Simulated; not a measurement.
# LiCrSe2, PBE0: a self-consistent calculation at fixed positions

Program: an electronic-structure code (development build), plane waves with its own PAW datasets. The cell is a known structure type with other elements put in, then strained and with its atoms displaced. It was generated, and needn't be a real material.

## Input

Lengths are in Å, energies in eV and positions fractional. Keys for the starting density, mixing and convergence are left out.

```yaml
crystal:
  lattice:
    - [1.743774, 3.075477, -0.049958]
    - [-1.698372, 3.049264, -0.071357]
    - [0.023847, -2.169166, 6.477461]
  atoms:
    - { symbol: Li, position: [0.451389, 0.525925, 0.517301] }
    - { symbol: Cr, position: [0.947171, 0.028691, 0.992986], spin: 3.0 }
    - { symbol: Se, position: [0.274798, 0.256865, 0.774216] }
    - { symbol: Se, position: [0.77151, 0.746306, 0.208503] }
kpoints:
  mp_grid: { grid: [6, 6, 3], shift: [0, 0, 0] }
magnetization:
  spin_polarized: true
scf:
  occupations: { method: fermi_dirac }
hamiltonian:
  pseudopotentials: { kind: paw }
  xc: pbe0
basis:
  ecutwfc: 420
```

## Result

- Free energy: -14526.2383 eV per cell, -3631.5596 eV per atom (its zero depends on the PAW datasets)
- Energy extrapolated to zero smearing: -14526.2383 eV per cell
- Valence electrons: 49
- k-points at the start of the run: 56
- Spin: collinear
- Total spin moment of the cell: about 3.0 μB

Electrons near each atom are the smooth valence density's integral over a sphere (radii in Å: Li 1.40, Cr 1.40, Se 1.40). The spheres may overlap, only waves up to 11 Å⁻¹ are summed, and the values aren't ionic charges. The spin moments are the program's own, from other spheres that don't overlap.

| Atom | Electrons | Spin moment, μB |
|---|---|---|
| Li 1 | 2.71 | 0.00 |
| Cr 2 | 13.60 | 2.72 |
| Se 3 | 15.35 | -0.04 |
| Se 4 | 15.31 | -0.06 |

Long-wave Fourier components of the smooth valence density, as its integral over the cell times exp(-iG·r), in electrons:

| h k l | d, Å | Re | Im |
|---|---|---|---|
| 0 0 1 | 6.433 | 16.0 | 1.15 |
| 0 0 2 | 3.216 | -9.26 | -1.85 |
| 1 1 -1 | 3.041 | 4.10 | 1.29 |
| 1 0 0 | 2.980 | 6.84 | 2.48 |
| 0 1 0 | 2.932 | 6.59 | -1.35 |
| 1 0 -1 | 2.889 | -10.2 | 7.55 |
| 1 1 0 | 2.884 | -10.3 | 4.97 |
| 0 1 -1 | 2.872 | -10.3 | -0.78 |
| 1 1 -2 | 2.632 | 28.0 | -3.66 |
| 1 0 1 | 2.550 | 28.2 | 1.69 |
| 0 1 1 | 2.502 | 28.2 | -0.75 |
| 0 1 -2 | 2.394 | -0.81 | -1.39 |
| 1 0 -2 | 2.388 | -0.74 | 2.95 |
| 1 1 1 | 2.353 | 1.53 | 1.94 |

This state isn't known to be the ground state.
